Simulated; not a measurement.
# Pb2SrAl2, a composed functional: a self-consistent calculation at fixed positions

Program: an electronic-structure code (development build), plane waves with its own PAW datasets. The cell is strained, with displaced atoms. It was generated, and needn't be a real material.

## Input

Lengths are in Å, energies in eV and positions fractional. Keys for the starting density, mixing and convergence are left out.

```yaml
crystal:
  lattice:
    - [-0.018077, 4.520857, -0.054158]
    - [4.626731, -0.018077, -0.006572]
    - [2.312572, 2.31933, -5.81301]
  atoms:
    - { symbol: Pb, position: [0.348235, 0.40326, 0.217016] }
    - { symbol: Pb, position: [0.66009, 0.617048, 0.73516] }
    - { symbol: Sr, position: [0.011058, 0.966786, 0.028745] }
    - { symbol: Al, position: [0.754555, 0.328544, 0.427856] }
    - { symbol: Al, position: [0.204641, 0.801096, 0.467795] }
kpoints:
  mp_grid: { grid: [4, 4, 3], shift: [0.0, 0.0, 0.0] }
magnetization:
  spin_polarized: false
scf:
  occupations: { method: tetrahedron }
  lower_state_search: "off"
hamiltonian:
  pseudopotentials: { kind: paw }
  xc: { exchange: { pbe: 0.11, rpbe: 0.89 }, correlation: pbe }
basis:
  ecutwfc: 420
```

## Result

- Free energy: -28468.1304 eV per cell, -5693.6261 eV per atom (its zero depends on the PAW datasets)
- Valence electrons: 44
- k-points at the start of the run: 26
- Spin: not polarised

Electrons near each atom are the smooth valence density's integral over a sphere (radii in Å: Pb 1.40, Sr 1.40, Al 1.40). The spheres may overlap, only waves up to 11 Å⁻¹ are summed, and the values aren't ionic charges.

| Atom | Electrons |
|---|---|
| Pb 1 | 12.46 |
| Pb 2 | 12.34 |
| Sr 3 | 8.10 |
| Al 4 | 2.19 |
| Al 5 | 2.22 |

Long-wave Fourier components of the smooth valence density, as its integral over the cell times exp(-iG·r), in electrons:

| h k l | d, Å | Re | Im |
|---|---|---|---|
| 0 0 1 | 5.781 | 5.20 | -2.47 |
| 0 1 1 | 4.300 | -6.99 | -0.98 |
| 0 1 0 | 4.291 | -9.62 | 2.49 |
| 1 0 1 | 4.244 | -10.9 | -3.82 |
| 1 0 0 | 4.176 | -4.29 | -0.09 |
| 1 -1 0 | 3.246 | 19.2 | -1.55 |
| 1 1 1 | 3.220 | 19.6 | 0.69 |
| 1 0 2 | 2.968 | 10.6 | -0.13 |
| 0 1 2 | 2.966 | 14.8 | 1.80 |
| 0 1 -1 | 2.957 | 12.6 | -0.24 |
| 1 0 -1 | 2.899 | 15.4 | -1.49 |
| 0 0 2 | 2.891 | -9.14 | -5.34 |
| 1 -1 1 | 2.849 | 9.23 | -0.35 |
| 1 1 2 | 2.836 | 7.50 | -0.09 |

This state isn't known to be the ground state.
